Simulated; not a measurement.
# PdCoF6, PBE +U: a self-consistent calculation at fixed positions

Program: an electronic-structure code (development build), plane waves with its own PAW datasets. The cell is a known structure type with other elements put in, then strained and with its atoms displaced. It was generated, and needn't be a real material.

## Input

Lengths are in Å, energies in eV and positions fractional. Keys for the starting density, mixing and convergence are left out.

```yaml
crystal:
  lattice:
    - [4.906668, 0.082063, 0.004835]
    - [-2.382266, 4.209894, -0.046317]
    - [-0.042928, -2.880616, 4.563476]
  atoms:
    - { symbol: Pd, position: [0.946173, 0.992525, 0.98212] }
    - { symbol: Co, position: [0.526144, 0.987846, 0.482391] }
    - { symbol: F, position: [0.228175, 0.866056, 0.748676] }
    - { symbol: F, position: [0.887613, 0.135162, 0.745883] }
    - { symbol: F, position: [0.701452, 0.529472, 0.771539] }
    - { symbol: F, position: [0.844906, 0.162086, 0.305977] }
    - { symbol: F, position: [0.083193, 0.866858, 0.273176] }
    - { symbol: F, position: [0.346315, 0.454721, 0.25228] }
kpoints:
  mp_grid: { grid: [5, 5, 4], shift: [0.5, 0.0, 0.0] }
magnetization:
  spin_polarized: true
scf:
  occupations: { method: fermi_dirac, width: 0.0123 }
hamiltonian:
  pseudopotentials: { kind: paw }
  xc: pbe
  hubbard: { projectors: atomic, sites: [{ species: Co, l: d, u_eff: 4.22 }] }
basis:
  ecutwfc: 420
```

## Result

- Free energy: -16939.0369 eV per cell, -2117.3796 eV per atom (its zero depends on the PAW datasets)
- Energy extrapolated to zero smearing: -16939.0369 eV per cell
- Valence electrons: 77
- k-points at the start of the run: 51
- Spin: collinear
- Total spin moment of the cell: about 3.0 μB

Electrons near each atom are the smooth valence density's integral over a sphere (radii in Å: Pd 1.40, Co 1.39, F 0.96). The spheres may overlap, only waves up to 11 Å⁻¹ are summed, and the values aren't ionic charges. The spin moments are the program's own, from other spheres that don't overlap.

| Atom | Electrons | Spin moment, μB |
|---|---|---|
| Pd 1 | 19.20 | 0.04 |
| Co 2 | 16.81 | 2.48 |
| F 3 | 6.68 | 0.02 |
| F 4 | 6.83 | 0.04 |
| F 5 | 6.95 | 0.01 |
| F 6 | 6.85 | 0.04 |
| F 7 | 6.65 | 0.03 |
| F 8 | 6.76 | 0.04 |

Eigenvalues of the Hubbard occupation matrices (spin up; spin down):

- Co 2 3d: 0.98 0.98 0.99 1.00 1.00; 0.06 0.16 0.18 0.96 0.99

Long-wave Fourier components of the smooth valence density, as its integral over the cell times exp(-iG·r), in electrons:

| h k l | d, Å | Re | Im |
|---|---|---|---|
| 0 0 1 | 4.534 | -2.63 | 0.35 |
| 1 0 0 | 4.099 | 8.03 | 7.38 |
| 0 1 -1 | 4.079 | 0.33 | -0.03 |
| 1 -1 0 | 3.988 | 1.99 | 6.56 |
| 1 0 -1 | 3.655 | 29.9 | 0.08 |
| 1 -1 1 | 3.585 | 32.6 | -3.17 |
| 0 1 0 | 3.570 | 29.3 | 0.42 |
| 0 1 -2 | 2.682 | 18.0 | -4.34 |
| 1 0 1 | 2.659 | 13.1 | 2.38 |
| 1 -1 -1 | 2.624 | 15.9 | 0.05 |
| 1 1 -1 | 2.489 | 3.78 | 0.82 |
| 2 -1 0 | 2.452 | 8.25 | 2.31 |
| 1 -2 1 | 2.418 | 9.58 | 2.14 |
| 1 0 -2 | 2.309 | -4.13 | 3.29 |

This state isn't known to be the ground state.
